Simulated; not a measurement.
# MnBa7F16, PBE +U: a self-consistent calculation at fixed positions

Program: an electronic-structure code (development build), plane waves with its own PAW datasets. The cell is a crystal's, with a point defect. It was generated, and needn't be a real material.

## Input

Lengths are in Å, energies in eV and positions fractional. Keys for the starting density, mixing and convergence are left out.

```yaml
crystal:
  lattice:
    - [0.0, 6.24963919, 6.24963919]
    - [6.24963919, 0.0, 6.24963919]
    - [6.24963919, 6.24963919, 0.0]
  atoms:
    - { symbol: Mn, position: [0.0, 0.0, 0.0], spin: 4.0 }
    - { symbol: Ba, position: [0.0, 0.0, 0.5] }
    - { symbol: Ba, position: [0.0, 0.5, 0.0] }
    - { symbol: Ba, position: [0.0, 0.5, 0.5] }
    - { symbol: Ba, position: [0.5, 0.0, 0.0] }
    - { symbol: Ba, position: [0.5, 0.0, 0.5] }
    - { symbol: Ba, position: [0.5, 0.5, 0.0] }
    - { symbol: Ba, position: [0.5, 0.5, 0.5] }
    - { symbol: F, position: [0.127220689, 0.127220689, 0.127220689] }
    - { symbol: F, position: [0.127220689, 0.127220689, 0.618337932] }
    - { symbol: F, position: [0.127220689, 0.618337932, 0.127220689] }
    - { symbol: F, position: [0.125, 0.625, 0.625] }
    - { symbol: F, position: [0.618337932, 0.127220689, 0.127220689] }
    - { symbol: F, position: [0.625, 0.125, 0.625] }
    - { symbol: F, position: [0.625, 0.625, 0.125] }
    - { symbol: F, position: [0.625, 0.625, 0.625] }
    - { symbol: F, position: [0.375, 0.375, 0.375] }
    - { symbol: F, position: [0.375, 0.375, 0.875] }
    - { symbol: F, position: [0.375, 0.875, 0.375] }
    - { symbol: F, position: [0.381662068, 0.872779311, 0.872779311] }
    - { symbol: F, position: [0.875, 0.375, 0.375] }
    - { symbol: F, position: [0.872779311, 0.381662068, 0.872779311] }
    - { symbol: F, position: [0.872779311, 0.872779311, 0.381662068] }
    - { symbol: F, position: [0.872779311, 0.872779311, 0.872779311] }
kpoints:
  mp_grid: { grid: [3, 3, 3], shift: [0.0, 0.0, 0.0] }
magnetization:
  spin_polarized: true
scf:
  occupations: { method: fermi_dirac, width: 0.033 }
hamiltonian:
  pseudopotentials: { kind: paw }
  xc: pbe
  hubbard:
    projectors: all-electron-ortho-atomic
    sites: [{ species: Mn, l: d, u_eff: 2.05 }]
basis:
  ecutwfc: 420
total_charge: 1
```

## Result

- Free energy: -58523.7336 eV per cell, -2438.4889 eV per atom (its zero depends on the PAW datasets)
- Energy extrapolated to zero smearing: -58523.6835 eV per cell
- Valence electrons: 196
- k-points at the start of the run: 4
- Spin: collinear
- Total spin moment of the cell: about 4.2 μB

Electrons near each atom are the smooth valence density's integral over a sphere (radii in Å: Mn 1.40, Ba 1.40, F 0.96). The spheres may overlap, only waves up to 11 Å⁻¹ are summed, and the values aren't ionic charges. The spin moments are the program's own, from other spheres that don't overlap.

| Atom | Electrons | Spin moment, μB |
|---|---|---|
| Mn 1 | 13.14 | 4.71 |
| Ba 2 | 7.33 | 0.00 |
| Ba 3 | 7.33 | 0.00 |
| Ba 4 | 7.33 | 0.00 |
| Ba 5 | 7.33 | 0.00 |
| Ba 6 | 7.33 | 0.00 |
| Ba 7 | 7.33 | 0.00 |
| Ba 8 | 7.33 | 0.00 |
| F 9 | 6.65 | -0.04 |
| F 10 | 6.65 | -0.04 |
| F 11 | 6.65 | -0.04 |
| F 12 | 6.67 | -0.06 |
| F 13 | 6.65 | -0.04 |
| F 14 | 6.67 | -0.06 |
| F 15 | 6.67 | -0.06 |
| F 16 | 6.67 | -0.06 |
| F 17 | 6.67 | -0.06 |
| F 18 | 6.67 | -0.06 |
| F 19 | 6.67 | -0.06 |
| F 20 | 6.65 | -0.04 |
| F 21 | 6.67 | -0.06 |
| F 22 | 6.65 | -0.04 |
| F 23 | 6.65 | -0.04 |
| F 24 | 6.65 | -0.04 |

Eigenvalues of the Hubbard occupation matrices (spin up; spin down):

- Mn 1 3d: 1.00 1.00 1.00 1.00 1.00; 0.01 0.01 0.03 0.03 0.03

Long-wave Fourier components of the smooth valence density, as its integral over the cell times exp(-iG·r), in electrons:

| h k l | d, Å | Re | Im |
|---|---|---|---|
| 0 0 1 | 7.216 | 4.77 | 0.00 |
| 0 1 0 | 7.216 | 4.77 | 0.00 |
| 1 0 0 | 7.216 | 4.77 | 0.00 |
| 1 1 1 | 7.216 | 4.77 | 0.00 |
| 0 1 1 | 6.250 | 4.22 | 0.00 |
| 1 0 1 | 6.250 | 4.22 | 0.00 |
| 1 1 0 | 6.250 | 4.22 | 0.00 |
| 0 1 -1 | 4.419 | 6.19 | 0.00 |
| 1 0 -1 | 4.419 | 6.19 | 0.00 |
| 1 1 2 | 4.419 | 6.19 | 0.00 |
| 1 2 1 | 4.419 | 6.19 | 0.00 |
| 1 -1 0 | 4.419 | 6.19 | 0.00 |
| 2 1 1 | 4.419 | 6.19 | 0.00 |
| 0 1 2 | 3.769 | 6.21 | 0.00 |

This state isn't known to be the ground state.
